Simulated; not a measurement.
# Sr, r2SCAN: a self-consistent calculation at fixed positions

Program: an electronic-structure code (development build), plane waves with its own PAW datasets. The system is an isolated atom, molecule or cluster in a periodic box.

## Input

Lengths are in Å, energies in eV and positions fractional. Keys for the starting density, mixing and convergence are left out.

```yaml
crystal:
  lattice:
    - [11.985537, 0.0, 0.0]
    - [0.0, 9.052515, 0.0]
    - [0.0, 0.0, 9.523427]
  atoms:
    - { symbol: Sr, position: [0.916072, 0.407946, 0.920143] }
kpoints:
  mp_grid: { grid: [1, 1, 1], shift: [0.0, 0.0, 0.0] }
magnetization:
  spin_polarized: false
scf:
  occupations: { method: fermi_dirac, width: 0.0587 }
  lower_state_search: "off"
hamiltonian:
  pseudopotentials: { kind: paw }
  xc: r2scan
basis:
  ecutwfc: 500
```

## Result

- Free energy: -3553.4191 eV per cell, -3553.4191 eV per atom (its zero depends on the PAW datasets)
- Energy extrapolated to zero smearing: -3553.4191 eV per cell
- Valence electrons: 10
- k-points at the start of the run: 1
- Spin: not polarised

Electrons near each atom are the smooth valence density's integral over a sphere (radii in Å: Sr 1.40). The spheres may overlap, only waves up to 11 Å⁻¹ are summed, and the values aren't ionic charges.

| Atom | Electrons |
|---|---|
| Sr 1 | 7.85 |

Long-wave Fourier components of the smooth valence density, as its integral over the cell times exp(-iG·r), in electrons:

| h k l | d, Å | Re | Im |
|---|---|---|---|
| 1 0 0 | 11.986 | 7.98 | 4.65 |
| 0 0 1 | 9.523 | 7.73 | 4.24 |
| 0 1 0 | 9.053 | -7.28 | -4.75 |
| 1 0 1 | 7.456 | 4.26 | 7.07 |
| 1 0 -1 | 7.456 | 8.25 | 0.21 |
| 1 1 0 | 7.224 | -3.66 | -7.28 |
| 1 -1 0 | 7.224 | -8.14 | 0.42 |
| 0 1 1 | 6.561 | -3.70 | -6.92 |
| 0 1 -1 | 6.561 | -7.83 | -0.60 |
| 2 0 0 | 5.993 | 3.75 | 6.61 |
| 1 1 1 | 5.755 | 0.27 | -7.41 |
| 1 1 -1 | 5.755 | -6.10 | -4.21 |
| 1 -1 1 | 5.755 | -6.67 | -3.23 |
| 1 -1 -1 | 5.755 | -6.31 | 3.89 |

This state isn't known to be the ground state.
